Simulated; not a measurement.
# Zn4Pd2O8, a composed functional: a self-consistent calculation at fixed positions

Program: an electronic-structure code (development build), plane waves with its own PAW datasets. The cell is a slab in vacuum. It was generated, and needn't be a real material.

## Input

Lengths are in Å, energies in eV and positions fractional. Keys for the starting density, mixing and convergence are left out.

```yaml
crystal:
  lattice:
    - [5.854921, 0.0, 0.0]
    - [2.893511, -5.136181, 0.0]
    - [0.0, 0.0, 20.75370896]
  atoms:
    - { symbol: Zn, position: [0.807158, 0.781146, 0.59043465] }
    - { symbol: Zn, position: [0.638849, 0.623652, 0.47637666] }
    - { symbol: Zn, position: [0.280149, 0.822364, 0.57786899] }
    - { symbol: Zn, position: [0.787974, 0.288151, 0.58654496] }
    - { symbol: Pd, position: [0.985736, 0.976782, 0.43886319] }
    - { symbol: Pd, position: [0.307644, 0.280583, 0.49744467] }
    - { symbol: O, position: [0.477096, 0.431891, 0.52330635] }
    - { symbol: O, position: [0.973005, 0.958061, 0.52553883] }
    - { symbol: O, position: [0.941312, 0.456135, 0.5263143] }
    - { symbol: O, position: [0.809079, 0.286648, 0.40956535] }
    - { symbol: O, position: [0.268742, 0.292627, 0.42152361] }
    - { symbol: O, position: [0.807564, 0.750089, 0.41310655] }
    - { symbol: O, position: [0.450573, 0.983928, 0.52997105] }
    - { symbol: O, position: [0.287652, 0.813086, 0.41350571] }
kpoints:
  mp_grid: { grid: [4, 4, 1], shift: [0.5, 0.0, 0.0] }
magnetization:
  spin_polarized: false
scf:
  occupations: { method: fermi_dirac, width: 0.0126 }
  lower_state_search: "off"
hamiltonian:
  pseudopotentials: { kind: paw }
  xc: { exchange: pbe, correlation: lyp }
efield:
  axis: 3
  dipole_correction: true
  amplitude: -0.106
basis:
  ecutwfc: 420
```

## Result

- Free energy: -31739.0302 eV per cell, -2267.0736 eV per atom (its zero depends on the PAW datasets)
- Energy extrapolated to zero smearing: -31739.0290 eV per cell
- Valence electrons: 132
- k-points at the start of the run: 8
- Spin: not polarised

Electrons near each atom are the smooth valence density's integral over a sphere (radii in Å: Zn 1.40, Pd 1.40, O 0.95). The spheres may overlap, only waves up to 11 Å⁻¹ are summed, and the values aren't ionic charges.

| Atom | Electrons |
|---|---|
| Zn 1 | 11.09 |
| Zn 2 | 11.85 |
| Zn 3 | 11.54 |
| Zn 4 | 11.29 |
| Pd 5 | 18.94 |
| Pd 6 | 19.69 |
| O 7 | 5.84 |
| O 8 | 5.78 |
| O 9 | 5.73 |
| O 10 | 5.63 |
| O 11 | 5.75 |
| O 12 | 5.41 |
| O 13 | 5.91 |
| O 14 | 5.75 |

Long-wave Fourier components of the smooth valence density, as its integral over the cell times exp(-iG·r), in electrons:

| h k l | d, Å | Re | Im |
|---|---|---|---|
| 0 0 1 | 20.754 | -121 | 1.02 |
| 0 0 2 | 10.377 | 90.2 | -1.30 |
| 0 0 3 | 6.918 | -50.5 | 0.70 |
| 0 0 4 | 5.188 | 12.9 | 0.32 |
| 0 1 0 | 5.136 | 8.60 | 2.31 |
| 1 0 0 | 5.101 | 9.00 | 4.88 |
| 1 1 0 | 5.072 | 8.47 | -6.88 |
| 0 1 1 | 4.986 | -9.67 | -2.65 |
| 0 1 -1 | 4.986 | -4.44 | 1.08 |
| 1 0 1 | 4.954 | -11.0 | -6.06 |
| 1 0 -1 | 4.954 | -2.84 | 0.54 |
| 1 1 1 | 4.927 | -5.33 | 5.06 |
| 1 1 -1 | 4.927 | -7.69 | 6.96 |
| 0 1 2 | 4.603 | 6.97 | 0.16 |

This state isn't known to be the ground state.
